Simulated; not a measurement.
# Ba8H8Al8Ge8, r2SCAN: a self-consistent calculation at fixed positions

Program: an electronic-structure code (development build), plane waves with its own PAW datasets. The cell is a crystal's, with a point defect. It was generated, and needn't be a real material.

## Input

Lengths are in Å, energies in eV and positions fractional. Keys for the starting density, mixing and convergence are left out.

```yaml
crystal:
  lattice:
    - [4.3976, 7.720504, 0.07807]
    - [-6.76674, 4.01271, 5.390627]
    - [6.807511, -3.928026, 5.38048]
  atoms:
    - { symbol: Ba, position: [0.010922, 0.00771, 0.994517] }
    - { symbol: Ba, position: [0.501915, 0.992656, 0.99795] }
    - { symbol: Ba, position: [0.505203, 0.489951, 0.484347] }
    - { symbol: Ba, position: [0.750392, 0.752546, 0.239975] }
    - { symbol: Ba, position: [0.993271, 0.493612, 0.481839] }
    - { symbol: Ba, position: [0.253457, 0.784622, 0.268955] }
    - { symbol: Ba, position: [0.238131, 0.232964, 0.73831] }
    - { symbol: Ba, position: [0.74724, 0.237249, 0.725921] }
    - { symbol: H, position: [0.492111, 0.427593, 0.091709] }
    - { symbol: Al, position: [0.014527, 0.423418, 0.082829] }
    - { symbol: Al, position: [0.982182, 0.940345, 0.617896] }
    - { symbol: Al, position: [0.262568, 0.184884, 0.345686] }
    - { symbol: Al, position: [0.517057, 0.929119, 0.632295] }
    - { symbol: Al, position: [0.752729, 0.193783, 0.354512] }
    - { symbol: Al, position: [0.78207, 0.692739, 0.865104] }
    - { symbol: Al, position: [0.233187, 0.681785, 0.84694] }
    - { symbol: Ge, position: [0.748695, 0.308683, 0.153616] }
    - { symbol: Ge, position: [0.260747, 0.309564, 0.13964] }
    - { symbol: Ge, position: [0.268213, 0.808951, 0.650018] }
    - { symbol: Ge, position: [0.488756, 0.078962, 0.391047] }
    - { symbol: Ge, position: [0.762057, 0.830468, 0.648344] }
    - { symbol: Ge, position: [0.011751, 0.054704, 0.405798] }
    - { symbol: Ge, position: [0.018438, 0.573351, 0.881931] }
    - { symbol: Ge, position: [0.496125, 0.534001, 0.897206] }
    - { symbol: H, position: [0.002774, 0.624361, 0.294122] }
    - { symbol: H, position: [0.281651, 0.843607, 0.016612] }
    - { symbol: H, position: [0.508313, 0.586405, 0.28579] }
    - { symbol: H, position: [0.527349, 0.113179, 0.771555] }
    - { symbol: H, position: [0.768659, 0.857949, 0.042864] }
    - { symbol: H, position: [0.748847, 0.352985, 0.503744] }
    - { symbol: Al, position: [0.001985, 0.134018, 0.786785] }
    - { symbol: H, position: [0.227295, 0.341237, 0.514459] }
kpoints:
  mp_grid: { grid: [2, 2, 2], shift: [0.0, 0.5, 0.5] }
magnetization:
  spin_polarized: false
scf:
  occupations: { method: fermi_dirac }
  lower_state_search: "off"
hamiltonian:
  pseudopotentials: { kind: paw }
  xc: r2scan
basis:
  ecutwfc: 500
```

## Result

- Free energy: -86593.9028 eV per cell, -2706.0595 eV per atom (its zero depends on the PAW datasets)
- Energy extrapolated to zero smearing: -86593.7659 eV per cell
- Valence electrons: 224
- k-points at the start of the run: 4
- Spin: not polarised

Electrons near each atom are the smooth valence density's integral over a sphere (radii in Å: Ba 1.40, H 0.66, Al 1.40, Ge 1.40). The spheres may overlap, only waves up to 11 Å⁻¹ are summed, and the values aren't ionic charges.

| Atom | Electrons |
|---|---|
| Ba 1 | 7.44 |
| Ba 2 | 7.34 |
| Ba 3 | 7.36 |
| Ba 4 | 7.34 |
| Ba 5 | 7.35 |
| Ba 6 | 7.34 |
| Ba 7 | 7.48 |
| Ba 8 | 7.45 |
| H 9 | 0.45 |
| Al 10 | 1.81 |
| Al 11 | 2.49 |
| Al 12 | 2.13 |
| Al 13 | 2.09 |
| Al 14 | 2.11 |
| Al 15 | 1.96 |
| Al 16 | 2.12 |
| Ge 17 | 12.80 |
| Ge 18 | 12.83 |
| Ge 19 | 12.92 |
| Ge 20 | 13.00 |
| Ge 21 | 13.12 |
| Ge 22 | 12.91 |
| Ge 23 | 13.15 |
| Ge 24 | 12.66 |
| H 25 | 0.63 |
| H 26 | 0.67 |
| H 27 | 0.61 |
| H 28 | 0.68 |
| H 29 | 0.67 |
| H 30 | 0.72 |
| Al 31 | 2.79 |
| H 32 | 0.67 |

Long-wave Fourier components of the smooth valence density, as the integral over the cell of the density times exp(-iG·r), in electrons:

| h k l | d, Å | Re | Im |
|---|---|---|---|
| 0 1 0 | 8.890 | 6.84 | -4.94 |
| 1 0 0 | 8.883 | 2.38 | -3.12 |
| 0 0 1 | 8.881 | -3.08 | 2.86 |
| 0 1 -1 | 7.863 | 0.62 | -0.29 |
| 1 1 0 | 6.351 | 2.24 | 2.63 |
| 1 0 1 | 6.306 | 0.40 | 2.49 |
| 1 0 -1 | 6.256 | -1.19 | -5.52 |
| 1 -1 0 | 6.219 | 1.36 | -3.39 |
| 1 1 -1 | 5.922 | 1.70 | 0.43 |
| 1 -1 1 | 5.854 | -4.77 | 1.53 |
| 0 1 1 | 5.385 | -48.0 | -13.4 |
| 0 2 -1 | 4.715 | -1.60 | -2.38 |
| 0 1 -2 | 4.711 | -0.29 | 3.26 |
| 1 1 1 | 4.641 | -5.37 | 4.46 |

This state isn't known to be the ground state.
